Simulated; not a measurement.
# Fe2O6La2, r2SCAN: a self-consistent calculation at fixed positions

Program: an electronic-structure code (development build), plane waves with its own PAW datasets. The cell matches entry 1542144 of the Crystallography Open Database, at 0.975 times its volume per atom.

## Input

Lengths are in Å, energies in eV and positions fractional. Keys for the starting density, mixing and convergence are left out.

```yaml
crystal:
  lattice:
    - [7.71466449, 0.0, 0.0]
    - [0.0, 3.85733224, 0.0]
    - [0.0, 0.0, 3.85733224]
  atoms:
    - { symbol: Fe, position: [0.25, 0.5, 0.5], spin: 4.0 }
    - { symbol: Fe, position: [0.75, 0.5, 0.5], spin: -4.0 }
    - { symbol: O, position: [0.25, 0.5, 0.0], spin: 0.0 }
    - { symbol: O, position: [0.75, 0.5, 0.0], spin: 0.0 }
    - { symbol: O, position: [0.0, 0.5, 0.5], spin: 0.0 }
    - { symbol: O, position: [0.5, 0.5, 0.5], spin: 0.0 }
    - { symbol: O, position: [0.25, 0.0, 0.5], spin: 0.0 }
    - { symbol: O, position: [0.75, 0.0, 0.5], spin: 0.0 }
    - { symbol: La, position: [0.0, 0.0, 0.0], spin: 0.0 }
    - { symbol: La, position: [0.5, 0.0, 0.0], spin: 0.0 }
kpoints:
  mp_grid: { grid: [3, 5, 5], shift: [0.0, 0.0, 0.0] }
magnetization:
  spin_polarized: true
scf:
  occupations: { method: fermi_dirac, width: 0.0526 }
hamiltonian:
  pseudopotentials: { kind: paw }
  xc: r2scan
basis:
  ecutwfc: 500
```

## Result

- Free energy: -24923.7351 eV per cell, -2492.3735 eV per atom (its zero depends on the PAW datasets)
- Energy extrapolated to zero smearing: -24923.7290 eV per cell
- Valence electrons: 90
- k-points at the start of the run: 38 (the crystal's symmetry wasn't imposed)
- Spin: collinear
- Total spin moment of the cell: about 0.0 μB

Electrons near each atom are the smooth valence density's integral over a sphere (radii in Å: Fe 1.40, O 0.95, La 1.40). The spheres may overlap, only waves up to 11 Å⁻¹ are summed, and the values aren't ionic charges. The spin moments are the program's own, from other spheres that don't overlap.

| Atom | Electrons | Spin moment, μB |
|---|---|---|
| Fe 1 | 16.67 | 3.63 |
| Fe 2 | 16.67 | -3.63 |
| O 3 | 5.79 | 0.16 |
| O 4 | 5.79 | -0.16 |
| O 5 | 5.79 | 0.00 |
| O 6 | 5.79 | 0.00 |
| O 7 | 5.79 | 0.16 |
| O 8 | 5.79 | -0.16 |
| La 9 | 8.07 | 0.00 |
| La 10 | 8.07 | 0.00 |

Long-wave Fourier components of the smooth valence density, as the integral over the cell of the density times exp(-iG·r), in electrons:

| h k l | d, Å | Re | Im |
|---|---|---|---|
| 2 0 0 | 3.857 | -24.2 | 0.00 |
| 0 0 1 | 3.857 | -24.2 | 0.00 |
| 0 1 0 | 3.857 | -24.2 | 0.00 |
| 2 0 1 | 2.728 | 19.4 | 0.00 |
| 2 0 -1 | 2.728 | 19.4 | 0.00 |
| 2 1 0 | 2.728 | 19.4 | 0.00 |
| 2 -1 0 | 2.728 | 19.4 | 0.00 |
| 0 1 1 | 2.728 | 19.4 | 0.00 |
| 0 1 -1 | 2.728 | 19.4 | 0.00 |
| 2 1 1 | 2.227 | 6.79 | 0.00 |
| 2 1 -1 | 2.227 | 6.79 | 0.00 |
| 2 -1 1 | 2.227 | 6.79 | 0.00 |
| 2 -1 -1 | 2.227 | 6.79 | 0.00 |
| 4 0 0 | 1.929 | 35.9 | 0.00 |

This state isn't known to be the ground state.
